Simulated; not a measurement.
# AuMgSi4Hf2, PBE: a self-consistent calculation at fixed positions

Program: an electronic-structure code (development build), plane waves with its own PAW datasets. The cell is a stack of two films. It was generated, and needn't be a real material.

## Input

Lengths are in Å, energies in eV and positions fractional. Keys for the starting density, mixing and convergence are left out.

```yaml
crystal:
  lattice:
    - [3.523729, -0.002459, 0.001319]
    - [0.002448, -3.506624, -0.000965]
    - [0.004379, 0.003218, 11.7142]
  atoms:
    - { symbol: Au, position: [0.959213, 0.904703, 0.192299] }
    - { symbol: Mg, position: [0.449958, 0.416863, 0.066456] }
    - { symbol: Si, position: [0.43579, 0.820965, 0.621384] }
    - { symbol: Si, position: [0.442529, 0.319196, 0.456671] }
    - { symbol: Hf, position: [0.945691, 0.814938, 0.390386] }
    - { symbol: Hf, position: [0.931303, 0.308326, 0.688282] }
    - { symbol: Si, position: [0.933993, 0.809436, 0.890659] }
    - { symbol: Si, position: [0.433183, 0.316225, 0.890723] }
kpoints:
  mp_grid: { grid: [5, 5, 2], shift: [0.5, 0.5, 0.5] }
magnetization:
  spin_polarized: false
scf:
  occupations: { method: fermi_dirac, width: 0.0424 }
  lower_state_search: "off"
hamiltonian:
  pseudopotentials: { kind: paw }
  xc: pbe
basis:
  ecutwfc: 420
```

## Result

- Free energy: -49058.8085 eV per cell, -6132.3511 eV per atom (its zero depends on the PAW datasets)
- Energy extrapolated to zero smearing: -49058.8010 eV per cell
- Valence electrons: 97
- k-points at the start of the run: 25
- Spin: not polarised

Electrons near each atom are the smooth valence density's integral over a sphere (radii in Å: Au 1.40, Mg 1.40, Si 1.40, Hf 1.40). The spheres may overlap, only waves up to 11 Å⁻¹ are summed, and the values aren't ionic charges.

| Atom | Electrons |
|---|---|
| Au 1 | 17.97 |
| Mg 2 | 9.24 |
| Si 3 | 3.65 |
| Si 4 | 3.66 |
| Hf 5 | 24.32 |
| Hf 6 | 24.14 |
| Si 7 | 3.43 |
| Si 8 | 3.70 |

Long-wave Fourier components of the smooth valence density, as its integral over the cell times exp(-iG·r), in electrons:

| h k l | d, Å | Re | Im |
|---|---|---|---|
| 0 0 1 | 11.714 | -14.1 | -7.51 |
| 0 0 2 | 5.857 | -14.8 | -6.77 |
| 0 0 3 | 3.905 | 16.3 | -23.2 |
| 1 0 0 | 3.524 | 37.9 | 14.2 |
| 0 1 0 | 3.507 | 4.99 | 3.33 |
| 1 0 1 | 3.375 | -20.7 | -12.6 |
| 1 0 -1 | 3.374 | -18.9 | -3.06 |
| 0 1 -1 | 3.360 | -36.2 | 10.4 |
| 0 1 1 | 3.359 | 25.6 | -24.7 |
| 1 0 2 | 3.020 | -22.6 | -5.23 |
| 1 0 -2 | 3.018 | -21.7 | -11.1 |
| 0 1 -2 | 3.009 | 17.7 | -2.00 |
| 0 1 2 | 3.008 | -29.7 | 15.0 |
| 0 0 4 | 2.929 | -17.1 | 30.0 |

This state isn't known to be the ground state.
